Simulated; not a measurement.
# Yb2Ge4Pd4, PBE +U: a self-consistent calculation at fixed positions

Program: an electronic-structure code (development build), plane waves with its own PAW datasets. The cell matches entry 1540945 of the Crystallography Open Database, at 0.970 times its volume per atom.

## Input

Lengths are in Å, energies in eV and positions fractional. Keys for the starting density, mixing and convergence are left out.

```yaml
crystal:
  lattice:
    - [0.0, 0.0, 9.89928232]
    - [-4.24052749, 4.24052749, 0.0]
    - [2.12026374, 2.12026374, -4.94964116]
  atoms:
    - { symbol: Yb, position: [0.0, 0.0, 0.0] }
    - { symbol: Yb, position: [0.5, 0.5, 0.0] }
    - { symbol: Ge, position: [0.375, 0.0, 0.0] }
    - { symbol: Ge, position: [0.875, 0.5, 0.0] }
    - { symbol: Ge, position: [0.125, 0.5, 0.0] }
    - { symbol: Ge, position: [0.625, 0.0, 0.0] }
    - { symbol: Pd, position: [0.0, 0.75, 0.5] }
    - { symbol: Pd, position: [0.5, 0.25, 0.5] }
    - { symbol: Pd, position: [0.0, 0.25, 0.5] }
    - { symbol: Pd, position: [0.5, 0.75, 0.5] }
kpoints:
  mp_grid: { grid: [4, 3, 6], shift: [0.0, 0.5, 0.5] }
magnetization:
  spin_polarized: true
scf:
  occupations: { method: fermi_dirac }
hamiltonian:
  pseudopotentials: { kind: paw }
  xc: pbe
  hubbard:
    projectors: all-electron-ortho-atomic
    sites:
      - { species: Pd, l: d, u_eff: 1.56 }
      - { species: Yb, l: f, u_eff: 7.08 }
basis:
  ecutwfc: 420
```

## Result

- Free energy: -72665.1073 eV per cell, -7266.5107 eV per atom (its zero depends on the PAW datasets)
- Energy extrapolated to zero smearing: -72665.0175 eV per cell
- Valence electrons: 176
- k-points at the start of the run: 24
- Spin: collinear, with every site's spin moment under 0.01 μB

Electrons near each atom are the smooth valence density's integral over a sphere (radii in Å: Yb 1.40, Ge 1.40, Pd 1.40). The spheres may overlap, only waves up to 11 Å⁻¹ are summed, and the values aren't ionic charges.

| Atom | Electrons |
|---|---|
| Yb 1 | 22.09 |
| Yb 2 | 22.09 |
| Ge 3 | 13.35 |
| Ge 4 | 13.35 |
| Ge 5 | 13.35 |
| Ge 6 | 13.35 |
| Pd 7 | 17.63 |
| Pd 8 | 17.63 |
| Pd 9 | 17.63 |
| Pd 10 | 17.63 |

Long-wave Fourier components of the smooth valence density, as its integral over the cell times exp(-iG·r), in electrons:

| h k l | d, Å | Re | Im |
|---|---|---|---|
| 2 0 -1 | 4.950 | -20.0 | 0.00 |
| 1 1 0 | 3.898 | 6.52 | 0.00 |
| 1 1 -1 | 3.898 | 6.52 | 0.00 |
| 1 -1 0 | 3.898 | 6.52 | 0.00 |
| 1 -1 -1 | 3.898 | 6.52 | 0.00 |
| 0 2 0 | 2.998 | 25.0 | 0.00 |
| 0 0 1 | 2.998 | 25.0 | 0.00 |
| 3 1 -1 | 2.604 | 55.2 | 0.00 |
| 3 1 -2 | 2.604 | 55.2 | 0.00 |
| 3 -1 -2 | 2.604 | 55.2 | 0.00 |
| 3 -1 -1 | 2.604 | 55.2 | 0.00 |
| 2 2 -1 | 2.565 | 70.4 | 0.00 |
| 2 -2 -1 | 2.565 | 70.4 | 0.00 |
| 2 0 0 | 2.565 | 70.4 | 0.00 |

This state isn't known to be the ground state.
